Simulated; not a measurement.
# Nd2Ga4, r2SCAN +U: a self-consistent calculation at fixed positions

Program: an electronic-structure code (development build), plane waves with its own PAW datasets. The cell matches entry 1522483 of the Crystallography Open Database, at 0.971 times its volume per atom.

## Input

Lengths are in Å, energies in eV and positions fractional. Keys for the starting density, mixing and convergence are left out.

```yaml
crystal:
  lattice:
    - [4.232697, 0.0, 0.0]
    - [-2.116348, 3.665624, 0.0]
    - [0.0, 0.0, 8.465394]
  atoms:
    - { symbol: Nd, position: [0.0, 0.0, 0.0], spin: 3.0 }
    - { symbol: Nd, position: [0.0, 0.0, 0.5], spin: 3.0 }
    - { symbol: Ga, position: [0.3333, 0.6667, 0.25] }
    - { symbol: Ga, position: [0.3333, 0.6667, 0.75] }
    - { symbol: Ga, position: [0.6666, 0.3333, 0.25] }
    - { symbol: Ga, position: [0.6666, 0.3333, 0.75] }
kpoints:
  mp_grid: { grid: [5, 5, 2], shift: [0.0, 0.0, 0.0] }
magnetization:
  spin_polarized: true
  magnetic_field: -34.87
scf:
  occupations: { method: fermi_dirac }
hamiltonian:
  pseudopotentials: { kind: paw }
  xc: r2scan
  hubbard:
    projectors: all-electron-ortho-atomic
    sites: [{ species: Nd, l: f, u_eff: 5.86 }]
basis:
  ecutwfc: 500
```

## Result

- Free energy: -29855.5787 eV per cell, -4975.9298 eV per atom (its zero depends on the PAW datasets)
- Energy extrapolated to zero smearing: -29855.5502 eV per cell
- Valence electrons: 80
- k-points at the start of the run: 26 (the crystal's symmetry wasn't imposed)
- Spin: collinear
- Total spin moment of the cell: about -6.2 μB

Electrons near each atom are the smooth valence density's integral over a sphere (radii in Å: Nd 1.40, Ga 1.40). The spheres may overlap, only waves up to 11 Å⁻¹ are summed, and the values aren't ionic charges. The spin moments are the program's own, from other spheres that don't overlap.

| Atom | Electrons | Spin moment, μB |
|---|---|---|
| Nd 1 | 11.39 | -3.07 |
| Nd 2 | 11.39 | -3.07 |
| Ga 3 | 12.35 | 0.02 |
| Ga 4 | 12.35 | 0.02 |
| Ga 5 | 12.35 | 0.02 |
| Ga 6 | 12.35 | 0.02 |

Long-wave Fourier components of the smooth valence density, as its integral over the cell times exp(-iG·r), in electrons:

| h k l | d, Å | Re | Im |
|---|---|---|---|
| 0 0 2 | 4.233 | -24.3 | 0.00 |
| 0 1 0 | 3.666 | -4.15 | 0.00 |
| 1 0 0 | 3.666 | -4.16 | -0.01 |
| 1 -1 0 | 3.666 | -4.16 | -0.01 |
| 0 1 2 | 2.771 | 29.0 | 0.00 |
| 0 1 -2 | 2.771 | 29.0 | 0.00 |
| 1 0 2 | 2.771 | 29.0 | 0.01 |
| 1 0 -2 | 2.771 | 29.0 | 0.01 |
| 1 -1 2 | 2.771 | 29.0 | 0.01 |
| 1 -1 -2 | 2.771 | 29.0 | 0.01 |
| 1 1 0 | 2.116 | 36.0 | 0.01 |
| 1 -2 0 | 2.116 | 36.0 | 0.01 |
| 0 0 4 | 2.116 | 35.9 | 0.00 |
| 2 -1 0 | 2.116 | 36.0 | 0.02 |

This state isn't known to be the ground state. An open f shell has many self-consistent states, and a run often ends in a higher one.
